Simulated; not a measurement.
# Co4V10B2, r2SCAN: a self-consistent calculation at fixed positions

Program: an electronic-structure code (development build), plane waves with its own PAW datasets. The cell is a known structure type with other elements put in, at an estimated volume. It was generated, and needn't be a real material.

## Input

Lengths are in Å, energies in eV and positions fractional. Keys for the starting density, mixing and convergence are left out.

```yaml
crystal:
  lattice:
    - [0.0, 5.857798, 0.0]
    - [5.857798, 0.0, 0.0]
    - [2.928899, 2.928899, -5.439384]
  atoms:
    - { symbol: Co, position: [0.875, 0.375, 0.0] }
    - { symbol: Co, position: [0.375, 0.125, 0.0] }
    - { symbol: Co, position: [0.125, 0.625, 0.0] }
    - { symbol: Co, position: [0.625, 0.875, 0.0] }
    - { symbol: V, position: [0.0, 0.0, 0.0] }
    - { symbol: V, position: [0.5, 0.5, 0.0] }
    - { symbol: V, position: [0.803, 0.303, 0.714] }
    - { symbol: V, position: [0.303, 0.483, 0.714] }
    - { symbol: V, position: [0.483, 0.983, 0.714] }
    - { symbol: V, position: [0.983, 0.803, 0.714] }
    - { symbol: V, position: [0.697, 0.517, 0.286] }
    - { symbol: V, position: [0.197, 0.697, 0.286] }
    - { symbol: V, position: [0.017, 0.197, 0.286] }
    - { symbol: V, position: [0.517, 0.017, 0.286] }
    - { symbol: B, position: [0.25, 0.25, 0.5] }
    - { symbol: B, position: [0.75, 0.75, 0.5] }
kpoints:
  mp_grid: { grid: [4, 4, 4], shift: [0.0, 0.0, 0.0] }
magnetization:
  spin_polarized: false
scf:
  occupations: { method: fermi_dirac }
  lower_state_search: "off"
hamiltonian:
  pseudopotentials: { kind: paw }
  xc: r2scan
basis:
  ecutwfc: 500
```

## Result

- Free energy: -50007.0766 eV per cell, -3125.4423 eV per atom (its zero depends on the PAW datasets)
- Energy extrapolated to zero smearing: -50006.7693 eV per cell
- Valence electrons: 204
- k-points at the start of the run: 13
- Spin: not polarised

Electrons near each atom are the smooth valence density's integral over a sphere (radii in Å: Co 1.39, V 1.40, B 1.15). The spheres may overlap, only waves up to 11 Å⁻¹ are summed, and the values aren't ionic charges.

| Atom | Electrons |
|---|---|
| Co 1 | 18.13 |
| Co 2 | 18.13 |
| Co 3 | 18.13 |
| Co 4 | 18.13 |
| V 5 | 12.84 |
| V 6 | 12.84 |
| V 7 | 12.52 |
| V 8 | 12.52 |
| V 9 | 12.52 |
| V 10 | 12.52 |
| V 11 | 12.52 |
| V 12 | 12.52 |
| V 13 | 12.52 |
| V 14 | 12.52 |
| B 15 | 2.66 |
| B 16 | 2.66 |

Long-wave Fourier components of the smooth valence density, as its integral over the cell times exp(-iG·r), in electrons:

| h k l | d, Å | Re | Im |
|---|---|---|---|
| 0 0 1 | 5.439 | 59.2 | 0.00 |
| 1 1 1 | 4.142 | -27.8 | 0.00 |
| 1 -1 0 | 4.142 | -27.8 | 0.00 |
| 1 1 0 | 3.295 | -7.21 | 0.00 |
| 1 1 2 | 3.295 | -7.21 | 0.00 |
| 1 -1 1 | 3.295 | -7.21 | 0.00 |
| 1 -1 -1 | 3.295 | -7.21 | 0.00 |
| 0 2 1 | 2.929 | -8.81 | 0.00 |
| 2 0 1 | 2.929 | -8.81 | 0.00 |
| 0 0 2 | 2.720 | 10.2 | 0.00 |
| 0 2 0 | 2.579 | 18.3 | 0.00 |
| 0 2 2 | 2.579 | 18.3 | 0.00 |
| 2 0 0 | 2.579 | 18.3 | 0.00 |
| 2 0 2 | 2.579 | 18.3 | 0.00 |

This state isn't known to be the ground state.
